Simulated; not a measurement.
# Li4Be2Si2Br8, r2SCAN: a self-consistent calculation at fixed positions

Program: an electronic-structure code (development build), plane waves with its own PAW datasets. The cell is a known structure type with other elements put in, at an estimated volume, with no exact symmetry. It was generated, and needn't be a real material.

## Input

Lengths are in Å, energies in eV and positions fractional. Keys for the starting density, mixing and convergence are left out.

```yaml
crystal:
  lattice:
    - [6.15501327, -0.01313386, 0.29214149]
    - [-0.01389168, 6.53728189, -0.13682978]
    - [0.33620992, -0.16934548, 8.07906397]
  atoms:
    - { symbol: Li, position: [0.00339, 0.160374, 0.550967] }
    - { symbol: Li, position: [0.505488, 0.817522, 0.049782] }
    - { symbol: Li, position: [0.493214, 0.315528, 0.740374] }
    - { symbol: Li, position: [0.010678, 0.677121, 0.236732] }
    - { symbol: Be, position: [0.518809, 0.322017, 0.245862] }
    - { symbol: Be, position: [0.016493, 0.668257, 0.745885] }
    - { symbol: Si, position: [0.009506, 0.156942, 0.993546] }
    - { symbol: Si, position: [0.494568, 0.839533, 0.49785] }
    - { symbol: Br, position: [0.3459, 0.167322, 0.049596] }
    - { symbol: Br, position: [0.861272, 0.846725, 0.545411] }
    - { symbol: Br, position: [0.426993, 0.141342, 0.457357] }
    - { symbol: Br, position: [0.929406, 0.835694, 0.950404] }
    - { symbol: Br, position: [0.4093, 0.652761, 0.237879] }
    - { symbol: Br, position: [0.917648, 0.354863, 0.728217] }
    - { symbol: Br, position: [0.864185, 0.362154, 0.210406] }
    - { symbol: Br, position: [0.336568, 0.644788, 0.700912] }
kpoints:
  mp_grid: { grid: [3, 3, 3], shift: [0.5, 0.5, 0.0] }
magnetization:
  spin_polarized: false
scf:
  occupations: { method: fermi_dirac }
  lower_state_search: "off"
hamiltonian:
  pseudopotentials: { kind: paw }
  xc: r2scan
basis:
  ecutwfc: 500
```

## Result

- Free energy: -24624.7596 eV per cell, -1539.0475 eV per atom (its zero depends on the PAW datasets)
- Energy extrapolated to zero smearing: -24624.6591 eV per cell
- Valence electrons: 80
- k-points at the start of the run: 14
- Spin: not polarised

Electrons near each atom are the smooth valence density's integral over a sphere (radii in Å: Li 1.40, Be 1.31, Si 1.40, Br 1.40). The spheres may overlap, only waves up to 11 Å⁻¹ are summed, and the values aren't ionic charges.

| Atom | Electrons |
|---|---|
| Li 1 | 3.59 |
| Li 2 | 3.29 |
| Li 3 | 2.66 |
| Li 4 | 2.85 |
| Be 5 | 2.24 |
| Be 6 | 2.74 |
| Si 7 | 3.95 |
| Si 8 | 4.02 |
| Br 9 | 6.39 |
| Br 10 | 6.31 |
| Br 11 | 6.49 |
| Br 12 | 6.47 |
| Br 13 | 6.37 |
| Br 14 | 6.37 |
| Br 15 | 6.37 |
| Br 16 | 6.43 |

Long-wave Fourier components of the smooth valence density, as its integral over the cell times exp(-iG·r), in electrons:

| h k l | d, Å | Re | Im |
|---|---|---|---|
| 0 0 1 | 8.049 | -0.81 | 0.12 |
| 0 1 0 | 6.533 | 0.81 | 0.65 |
| 1 0 0 | 6.138 | 1.53 | -1.71 |
| 0 1 -1 | 5.179 | -0.06 | -2.10 |
| 1 0 1 | 5.104 | 3.99 | 5.15 |
| 0 1 1 | 4.972 | -1.66 | -1.48 |
| 1 0 -1 | 4.684 | 4.71 | -8.04 |
| 1 -1 0 | 4.477 | -0.94 | 0.99 |
| 1 1 0 | 4.470 | -0.33 | -0.90 |
| 1 -1 1 | 4.077 | -0.33 | -0.08 |
| 0 0 2 | 4.024 | -0.20 | -9.49 |
| 1 1 1 | 3.969 | -3.42 | 0.48 |
| 1 1 -1 | 3.849 | 3.98 | -4.17 |
| 1 -1 -1 | 3.766 | 4.28 | -4.50 |

This state isn't known to be the ground state.
